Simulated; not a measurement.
# CdMgC2F6, PBE: a self-consistent calculation at fixed positions

Program: an electronic-structure code (development build), plane waves with its own PAW datasets. The cell is disordered. It was generated, and needn't be a real material.

## Input

Lengths are in Å, energies in eV and positions fractional. Keys for the starting density, mixing and convergence are left out.

```yaml
crystal:
  lattice:
    - [4.706643, 1.007477, 0.070892]
    - [-0.555584, 5.347415, -0.18835]
    - [0.96422, 0.555318, 4.811701]
  atoms:
    - { symbol: Cd, position: [0.911756, 0.298784, 0.399796] }
    - { symbol: Mg, position: [0.434804, 0.846149, 0.893492] }
    - { symbol: C, position: [0.52501, 0.695757, 0.388853] }
    - { symbol: C, position: [0.046976, 0.801312, 0.361698] }
    - { symbol: F, position: [0.657667, 0.240094, 0.911994] }
    - { symbol: F, position: [0.930022, 0.643246, 0.734374] }
    - { symbol: F, position: [0.896523, 0.878761, 0.017112] }
    - { symbol: F, position: [0.176394, 0.467428, 0.927742] }
    - { symbol: F, position: [0.049146, 0.174779, 0.859124] }
    - { symbol: F, position: [0.410622, 0.429689, 0.183894] }
kpoints:
  mp_grid: { grid: [4, 4, 4], shift: [0.5, 0.0, 0.5] }
magnetization:
  spin_polarized: false
scf:
  occupations: { method: fermi_dirac }
  lower_state_search: "off"
hamiltonian:
  pseudopotentials: { kind: paw }
  xc: pbe
basis:
  ecutwfc: 420
```

## Result

- Free energy: -15508.1630 eV per cell, -1550.8163 eV per atom (its zero depends on the PAW datasets)
- Energy extrapolated to zero smearing: -15508.0487 eV per cell
- Valence electrons: 80
- k-points at the start of the run: 32
- Spin: not polarised

Electrons near each atom are the smooth valence density's integral over a sphere (radii in Å: Cd 1.40, Mg 1.40, C 1.06, F 0.96). The spheres may overlap, only waves up to 11 Å⁻¹ are summed, and the values aren't ionic charges.

| Atom | Electrons |
|---|---|
| Cd 1 | 18.36 |
| Mg 2 | 8.57 |
| C 3 | 3.05 |
| C 4 | 3.02 |
| F 5 | 6.61 |
| F 6 | 6.59 |
| F 7 | 6.59 |
| F 8 | 6.59 |
| F 9 | 6.59 |
| F 10 | 6.56 |

Long-wave Fourier components of the smooth valence density, as its integral over the cell times exp(-iG·r), in electrons:

| h k l | d, Å | Re | Im |
|---|---|---|---|
| 0 1 0 | 5.346 | -8.64 | -10.1 |
| 0 0 1 | 4.805 | 12.0 | 1.85 |
| 1 0 0 | 4.664 | 17.2 | 5.97 |
| 1 0 1 | 3.800 | -7.89 | -7.25 |
| 1 1 0 | 3.695 | 5.13 | -6.68 |
| 0 1 1 | 3.636 | -1.06 | 11.7 |
| 0 1 -1 | 3.514 | 13.7 | 0.42 |
| 1 -1 0 | 3.358 | -8.24 | 14.1 |
| 1 1 1 | 3.264 | -1.92 | 6.18 |
| 1 0 -1 | 3.025 | -11.2 | -8.52 |
| 1 -1 1 | 2.954 | 11.7 | -4.30 |
| 1 1 -1 | 2.680 | -0.60 | 23.9 |
| 0 2 0 | 2.673 | -16.4 | 14.6 |
| 1 -1 -1 | 2.588 | 2.60 | 5.66 |

This state isn't known to be the ground state.
